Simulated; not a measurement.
# Zr2Ir6, r2SCAN: a self-consistent calculation at fixed positions

Program: an electronic-structure code (development build), plane waves with its own PAW datasets. The cell is strained, with displaced atoms. It was generated, and needn't be a real material.

## Input

Lengths are in Å, energies in eV and positions fractional. Keys for the starting density, mixing and convergence are left out.

```yaml
crystal:
  lattice:
    - [3.94163, -0.0081, -3.92012]
    - [-0.00321, 3.957406, 0.004889]
    - [3.973973, 0.001679, 3.952462]
  atoms:
    - { symbol: Zr, position: [0.017804, 0.971915, 0.981573] }
    - { symbol: Zr, position: [0.486383, 0.006569, 0.483272] }
    - { symbol: Ir, position: [0.237538, 0.509437, 0.766317] }
    - { symbol: Ir, position: [0.726827, 0.500634, 0.25932] }
    - { symbol: Ir, position: [0.028689, 0.004843, 0.493638] }
    - { symbol: Ir, position: [0.527698, 0.98359, 0.027113] }
    - { symbol: Ir, position: [0.262283, 0.474246, 0.263109] }
    - { symbol: Ir, position: [0.749309, 0.504638, 0.735439] }
kpoints:
  mp_grid: { grid: [3, 5, 3], shift: [0.5, 0.5, 0.0] }
magnetization:
  spin_polarized: false
scf:
  occupations: { method: fermi_dirac }
  lower_state_search: "off"
hamiltonian:
  pseudopotentials: { kind: paw }
  xc: r2scan
basis:
  ecutwfc: 500
```

## Result

- Free energy: -80087.3664 eV per cell, -10010.9208 eV per atom (its zero depends on the PAW datasets)
- Energy extrapolated to zero smearing: -80087.2794 eV per cell
- Valence electrons: 126
- k-points at the start of the run: 23
- Spin: not polarised

Electrons near each atom are the smooth valence density's integral over a sphere (radii in Å: Zr 1.40, Ir 1.40). The spheres may overlap, only waves up to 11 Å⁻¹ are summed, and the values aren't ionic charges.

| Atom | Electrons |
|---|---|
| Zr 1 | 10.38 |
| Zr 2 | 10.58 |
| Ir 3 | 16.23 |
| Ir 4 | 16.25 |
| Ir 5 | 16.23 |
| Ir 6 | 16.24 |
| Ir 7 | 16.31 |
| Ir 8 | 16.11 |

Long-wave Fourier components of the smooth valence density, as the integral over the cell of the density times exp(-iG·r), in electrons:

| h k l | d, Å | Re | Im |
|---|---|---|---|
| 0 0 1 | 5.605 | -2.11 | -2.98 |
| 1 0 0 | 5.559 | -2.19 | -2.03 |
| 1 0 1 | 3.958 | -8.31 | 9.05 |
| 0 1 0 | 3.957 | -9.19 | 1.10 |
| 1 0 -1 | 3.936 | -8.65 | -4.93 |
| 0 1 1 | 3.234 | -1.59 | 0.69 |
| 0 1 -1 | 3.232 | 3.68 | 5.25 |
| 1 -1 0 | 3.228 | 3.07 | -1.62 |
| 1 1 0 | 3.220 | -0.11 | -1.30 |
| 0 0 2 | 2.802 | -7.98 | 2.93 |
| 1 -1 1 | 2.801 | -7.48 | 2.45 |
| 1 1 1 | 2.796 | -7.40 | 6.31 |
| 1 -1 -1 | 2.794 | -8.26 | 6.85 |
| 1 1 -1 | 2.787 | -7.42 | 3.27 |

This state isn't known to be the ground state.
